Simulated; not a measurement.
# Rb4Na4S4, a composed functional: a self-consistent calculation at fixed positions

Program: an electronic-structure code (development build), plane waves with its own PAW datasets. The cell is disordered. It was generated, and needn't be a real material.

## Input

Lengths are in Å, energies in eV and positions fractional. Keys for the starting density, mixing and convergence are left out.

```yaml
crystal:
  lattice:
    - [7.924864, -1.023838, -0.857905]
    - [-0.272838, 6.794318, -0.015539]
    - [-0.010118, -0.158325, 6.63278]
  atoms:
    - { symbol: Rb, position: [0.134106, 0.16841, 0.461288] }
    - { symbol: Rb, position: [0.935082, 0.021844, 0.903705] }
    - { symbol: Rb, position: [0.375048, 0.74568, 0.787138] }
    - { symbol: Rb, position: [0.479482, 0.966088, 0.303234] }
    - { symbol: Na, position: [0.774429, 0.323371, 0.562751] }
    - { symbol: Na, position: [0.978145, 0.46661, 0.133746] }
    - { symbol: Na, position: [0.382249, 0.246474, 0.910781] }
    - { symbol: Na, position: [0.821182, 0.783419, 0.299607] }
    - { symbol: S, position: [0.316514, 0.533303, 0.17223] }
    - { symbol: S, position: [0.035605, 0.640189, 0.555479] }
    - { symbol: S, position: [0.706552, 0.696554, 0.649653] }
    - { symbol: S, position: [0.581562, 0.44986, 0.254178] }
kpoints:
  mp_grid: { grid: [3, 3, 3], shift: [0.0, 0.5, 0.0] }
magnetization:
  spin_polarized: false
scf:
  occupations: { method: fermi_dirac, width: 0.0739 }
  lower_state_search: "off"
hamiltonian:
  pseudopotentials: { kind: paw }
  xc: { exchange: rpw86, correlation: none }
basis:
  ecutwfc: 420
```

## Result

- Free energy: -22555.3148 eV per cell, -1879.6096 eV per atom (its zero depends on the PAW datasets)
- Energy extrapolated to zero smearing: -22555.2579 eV per cell
- Valence electrons: 96
- k-points at the start of the run: 14
- Spin: not polarised

Electrons near each atom are the smooth valence density's integral over a sphere (radii in Å: Rb 1.40, Na 1.40, S 1.32). The spheres may overlap, only waves up to 11 Å⁻¹ are summed, and the values aren't ionic charges.

| Atom | Electrons |
|---|---|
| Rb 1 | 7.47 |
| Rb 2 | 7.47 |
| Rb 3 | 7.52 |
| Rb 4 | 7.47 |
| Na 5 | 8.35 |
| Na 6 | 8.28 |
| Na 7 | 8.33 |
| Na 8 | 8.42 |
| S 9 | 5.30 |
| S 10 | 5.24 |
| S 11 | 5.25 |
| S 12 | 5.25 |

Long-wave Fourier components of the smooth valence density, as the integral over the cell of the density times exp(-iG·r), in electrons:

| h k l | d, Å | Re | Im |
|---|---|---|---|
| 1 0 0 | 7.875 | 2.98 | 3.99 |
| 0 1 0 | 6.698 | -7.22 | 0.93 |
| 0 0 1 | 6.591 | -5.27 | -7.42 |
| 1 -1 0 | 5.594 | 3.70 | -1.27 |
| 1 0 -1 | 5.356 | -8.26 | -9.50 |
| 0 1 -1 | 4.806 | -2.00 | -9.03 |
| 1 0 1 | 4.799 | -0.79 | -12.3 |
| 1 1 0 | 4.721 | -8.39 | -3.12 |
| 0 1 1 | 4.597 | 1.17 | 2.16 |
| 1 -1 -1 | 4.356 | 5.04 | 4.48 |
| 1 -1 1 | 4.180 | 3.31 | 5.12 |
| 1 1 -1 | 4.029 | -3.02 | -2.63 |
| 2 0 0 | 3.938 | 3.93 | 18.2 |
| 2 -1 0 | 3.679 | 7.05 | 3.78 |

This state isn't known to be the ground state.
